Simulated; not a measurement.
# YTi5, a composed functional: a self-consistent calculation at fixed positions

Program: an electronic-structure code (development build), plane waves with its own PAW datasets. The cell is a known structure type with other elements put in, at an estimated volume. It was generated, and needn't be a real material.

## Input

Lengths are in Å, energies in eV and positions fractional. Keys for the starting density, mixing and convergence are left out.

```yaml
crystal:
  lattice:
    - [2.66874872, 4.62240503, 0.0]
    - [-2.66874872, 4.62240503, 0.0]
    - [0.0, 0.0, 4.32371969]
  atoms:
    - { symbol: "Y", position: [0.0, 0.0, 0.0] }
    - { symbol: Ti, position: [0.5, 0.5, 0.5] }
    - { symbol: Ti, position: [0.5, 0.0, 0.5] }
    - { symbol: Ti, position: [0.0, 0.5, 0.5] }
    - { symbol: Ti, position: [0.3333, 0.3334, 0.0] }
    - { symbol: Ti, position: [0.6666, 0.6667, 0.0] }
kpoints:
  mp_grid: { grid: [4, 4, 4], shift: [0.0, 0.0, 0.5] }
magnetization:
  spin_polarized: false
scf:
  occupations: { method: cold, width: 0.0229 }
  lower_state_search: "off"
hamiltonian:
  pseudopotentials: { kind: paw }
  xc: { exchange: r2scan, correlation: pbe }
basis:
  ecutwfc: 500
```

## Result

- Free energy: -16376.8232 eV per cell, -2729.4705 eV per atom (its zero depends on the PAW datasets)
- Energy extrapolated to zero smearing: -16376.8221 eV per cell
- Valence electrons: 71
- k-points at the start of the run: 14
- Spin: not polarised

Electrons near each atom are the smooth valence density's integral over a sphere (radii in Å: Y 1.40, Ti 1.40). The spheres may overlap, only waves up to 11 Å⁻¹ are summed, and the values aren't ionic charges.

| Atom | Electrons |
|---|---|
| Y 1 | 8.95 |
| Ti 2 | 11.22 |
| Ti 3 | 11.22 |
| Ti 4 | 11.22 |
| Ti 5 | 11.19 |
| Ti 6 | 11.19 |

Long-wave Fourier components of the smooth valence density, as its integral over the cell times exp(-iG·r), in electrons:

| h k l | d, Å | Re | Im |
|---|---|---|---|
| 0 1 0 | 4.622 | -11.3 | 0.00 |
| 1 0 0 | 4.622 | -11.3 | 0.00 |
| 1 1 0 | 4.622 | -11.3 | 0.00 |
| 0 0 1 | 4.324 | -1.77 | 0.00 |
| 0 1 1 | 3.158 | 5.62 | 0.00 |
| 0 1 -1 | 3.158 | 5.62 | 0.00 |
| 1 0 1 | 3.158 | 5.62 | 0.00 |
| 1 0 -1 | 3.158 | 5.62 | 0.00 |
| 1 1 1 | 3.158 | 5.62 | 0.00 |
| 1 1 -1 | 3.158 | 5.62 | 0.00 |
| 1 -1 0 | 2.669 | 11.1 | 0.01 |
| 1 2 0 | 2.669 | 11.1 | 0.00 |
| 2 1 0 | 2.669 | 11.1 | 0.00 |
| 0 2 0 | 2.311 | 15.0 | 0.00 |

This state isn't known to be the ground state.
